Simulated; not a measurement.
# MgPbF6Cs2, r2SCAN: a self-consistent calculation at fixed positions

Program: an electronic-structure code (development build), plane waves with its own PAW datasets. The cell is a known structure type with other elements put in, at an estimated volume. It was generated, and needn't be a real material.

## Input

Lengths are in Å, energies in eV and positions fractional. Keys for the starting density, mixing and convergence are left out.

```yaml
crystal:
  lattice:
    - [0.0, 4.493437, 4.493437]
    - [4.493437, 0.0, 4.493437]
    - [4.493437, 4.493437, 0.0]
  atoms:
    - { symbol: Mg, position: [0.5, 0.5, 0.5] }
    - { symbol: Pb, position: [0.0, 0.0, 0.0] }
    - { symbol: F, position: [0.785, 0.215, 0.215] }
    - { symbol: F, position: [0.215, 0.785, 0.215] }
    - { symbol: F, position: [0.215, 0.785, 0.785] }
    - { symbol: F, position: [0.785, 0.215, 0.785] }
    - { symbol: F, position: [0.215, 0.215, 0.785] }
    - { symbol: F, position: [0.785, 0.785, 0.215] }
    - { symbol: Cs, position: [0.25, 0.25, 0.25] }
    - { symbol: Cs, position: [0.75, 0.75, 0.75] }
kpoints:
  mp_grid: { grid: [4, 4, 4], shift: [0.0, 0.0, 0.0] }
magnetization:
  spin_polarized: false
scf:
  occupations: { method: fermi_dirac, width: 0.0512 }
  lower_state_search: "off"
hamiltonian:
  pseudopotentials: { kind: paw }
  xc: r2scan
basis:
  ecutwfc: 500
```

## Result

- Free energy: -30079.9483 eV per cell, -3007.9948 eV per atom (its zero depends on the PAW datasets)
- Energy extrapolated to zero smearing: -30079.9430 eV per cell
- Valence electrons: 84
- k-points at the start of the run: 8
- Spin: not polarised

Electrons near each atom are the smooth valence density's integral over a sphere (radii in Å: Mg 1.40, Pb 1.40, F 0.96, Cs 1.40). The spheres may overlap, only waves up to 11 Å⁻¹ are summed, and the values aren't ionic charges.

| Atom | Electrons |
|---|---|
| Mg 1 | 8.73 |
| Pb 2 | 13.29 |
| F 3 | 6.81 |
| F 4 | 6.81 |
| F 5 | 6.81 |
| F 6 | 6.81 |
| F 7 | 6.81 |
| F 8 | 6.81 |
| Cs 9 | 6.69 |
| Cs 10 | 6.69 |

Long-wave Fourier components of the smooth valence density, as its integral over the cell times exp(-iG·r), in electrons:

| h k l | d, Å | Re | Im |
|---|---|---|---|
| 0 0 1 | 5.189 | 10.8 | 0.00 |
| 0 1 0 | 5.189 | 10.8 | 0.00 |
| 1 0 0 | 5.189 | 10.8 | 0.00 |
| 1 1 1 | 5.189 | 10.8 | 0.00 |
| 0 1 1 | 4.493 | 21.7 | 0.00 |
| 1 0 1 | 4.493 | 21.7 | 0.00 |
| 1 1 0 | 4.493 | 21.7 | 0.00 |
| 0 1 -1 | 3.177 | 12.6 | 0.00 |
| 1 0 -1 | 3.177 | 12.6 | 0.00 |
| 1 1 2 | 3.177 | 12.6 | 0.00 |
| 1 2 1 | 3.177 | 12.6 | 0.00 |
| 1 -1 0 | 3.177 | 12.6 | 0.00 |
| 2 1 1 | 3.177 | 12.6 | 0.00 |
| 0 1 2 | 2.710 | -1.88 | 0.00 |

This state isn't known to be the ground state.
